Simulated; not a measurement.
# Rh2Y2, PBE with spin-orbit coupling: a self-consistent calculation at fixed positions

Program: an electronic-structure code (development build), plane waves with its own PAW datasets. The cell is a known structure type with other elements put in, at an estimated volume. It was generated, and needn't be a real material.

## Input

Lengths are in Å, energies in eV and positions fractional. Keys for the starting density, mixing and convergence are left out.

```yaml
crystal:
  lattice:
    - [3.38816704, 3.38816704, 0.0]
    - [0.0, 3.38816704, 3.38816704]
    - [3.38816704, 0.0, 3.38816704]
  atoms:
    - { symbol: Rh, position: [0.0, 0.0, 0.0], spin: 1, spin_axis: [0.70711, 0.0, 0.70711] }
    - { symbol: Rh, position: [0.5, 0.5, 0.5], spin: 1, spin_axis: [0.70711, 0.0, 0.70711] }
    - { symbol: "Y", position: [0.25, 0.25, 0.25] }
    - { symbol: "Y", position: [0.75, 0.75, 0.75] }
kpoints:
  mp_grid: { grid: [5, 5, 5], shift: [0.0, 0.0, 0.0] }
magnetization:
  noncollinear: true
  spin_orbit: true
scf:
  occupations: { method: fermi_dirac }
hamiltonian:
  pseudopotentials: { kind: paw_fr }
  xc: pbe
basis:
  ecutwfc: 420
```

## Result

- Free energy: -20511.4474 eV per cell, -5127.8619 eV per atom (its zero depends on the PAW datasets)
- Energy extrapolated to zero smearing: -20511.4043 eV per cell
- Valence electrons: 56
- k-points at the start of the run: 27
- Spin: spinor wavefunctions, with every site's spin moment under 0.01 μB

Electrons near each atom are the smooth valence density's integral over a sphere (radii in Å: Rh 1.40, Y 1.40). The spheres may overlap, only waves up to 11 Å⁻¹ are summed, and the values aren't ionic charges.

| Atom | Electrons |
|---|---|
| Rh 1 | 16.27 |
| Rh 2 | 16.27 |
| Y 3 | 9.05 |
| Y 4 | 9.05 |

Long-wave Fourier components of the smooth valence density, as its integral over the cell times exp(-iG·r), in electrons:

| h k l | d, Å | Re | Im |
|---|---|---|---|
| 1 0 1 | 3.388 | 11.6 | 0.00 |
| 1 1 0 | 3.388 | 11.6 | 0.00 |
| 0 1 1 | 3.388 | 11.6 | 0.00 |
| 0 1 -1 | 2.396 | 24.8 | 0.00 |
| 1 2 1 | 2.396 | 24.8 | 0.00 |
| 1 -1 0 | 2.396 | 24.8 | 0.00 |
| 2 1 1 | 2.396 | 24.8 | 0.00 |
| 1 0 -1 | 2.396 | 24.8 | 0.00 |
| 1 1 2 | 2.396 | 24.8 | 0.00 |
| 0 0 2 | 1.956 | 7.26 | 0.00 |
| 0 2 0 | 1.956 | 7.26 | 0.00 |
| 2 0 0 | 1.956 | 7.26 | 0.00 |
| 2 2 2 | 1.956 | 7.26 | 0.00 |
| 2 0 2 | 1.694 | 13.6 | 0.00 |

This state isn't known to be the ground state.
